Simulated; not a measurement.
# LiNiF6, r2SCAN +U: a self-consistent calculation at fixed positions

Program: an electronic-structure code (development build), plane waves with its own PAW datasets. The cell is a known structure type with other elements put in, then strained and with its atoms displaced. It was generated, and needn't be a real material.

## Input

Lengths are in Å, energies in eV and positions fractional. Keys for the starting density, mixing and convergence are left out.

```yaml
crystal:
  lattice:
    - [2.452084, 4.202337, -0.026901]
    - [-2.410066, 4.178078, -0.009489]
    - [-0.029682, -2.812386, 4.353103]
  atoms:
    - { symbol: Li, position: [0.496943, 0.48456, 0.502096] }
    - { symbol: Ni, position: [8.7e-05, 0.011087, 0.00931] }
    - { symbol: F, position: [0.248623, 0.865191, 0.747531] }
    - { symbol: F, position: [0.626344, 0.24585, 0.757205] }
    - { symbol: F, position: [0.904253, 0.617555, 0.768058] }
    - { symbol: F, position: [0.760939, 0.111353, 0.219787] }
    - { symbol: F, position: [0.348222, 0.777078, 0.227606] }
    - { symbol: F, position: [0.123391, 0.355483, 0.235298] }
kpoints:
  mp_grid: { grid: [5, 5, 4], shift: [0.0, 0.0, 0.0] }
magnetization:
  spin_polarized: false
scf:
  occupations: { method: tetrahedron }
  lower_state_search: "off"
hamiltonian:
  pseudopotentials: { kind: paw }
  xc: r2scan
  hubbard:
    projectors: all-electron-ortho-atomic
    sites: [{ species: Ni, l: d, u_eff: 3.65 }]
basis:
  ecutwfc: 500
```

## Result

- Free energy: -10903.3027 eV per cell, -1362.9128 eV per atom (its zero depends on the PAW datasets)
- Valence electrons: 63
- k-points at the start of the run: 51
- Spin: not polarised

Electrons near each atom are the smooth valence density's integral over a sphere (radii in Å: Li 1.40, Ni 1.38, F 0.96). The spheres may overlap, only waves up to 11 Å⁻¹ are summed, and the values aren't ionic charges.

| Atom | Electrons |
|---|---|
| Li 1 | 3.97 |
| Ni 2 | 19.74 |
| F 3 | 6.60 |
| F 4 | 6.64 |
| F 5 | 6.59 |
| F 6 | 6.69 |
| F 7 | 6.69 |
| F 8 | 6.70 |

Eigenvalues of the Hubbard occupation matrices (for one spin):

- Ni 2 3d: 0.47 0.48 0.98 0.99 0.99

Long-wave Fourier components of the smooth valence density, as its integral over the cell times exp(-iG·r), in electrons:

| h k l | d, Å | Re | Im |
|---|---|---|---|
| 0 0 1 | 4.341 | 16.4 | -0.69 |
| 1 0 0 | 4.005 | 14.6 | -1.51 |
| 1 1 -1 | 3.999 | 14.9 | -0.39 |
| 0 1 0 | 3.988 | 14.2 | -1.39 |
| 1 0 -1 | 3.561 | 21.0 | 2.10 |
| 0 1 -1 | 3.519 | 21.1 | 1.91 |
| 1 1 0 | 3.510 | 21.0 | -0.29 |
| 1 1 -2 | 2.582 | 10.1 | 2.85 |
| 0 1 1 | 2.572 | 9.63 | -3.35 |
| 1 0 1 | 2.565 | 10.2 | -0.56 |
| 2 1 -1 | 2.433 | 0.00 | 1.21 |
| 1 -1 0 | 2.431 | -1.10 | 0.28 |
| 1 2 -1 | 2.412 | 2.09 | -0.62 |
| 1 0 -2 | 2.227 | 8.99 | 1.91 |

This state isn't known to be the ground state.
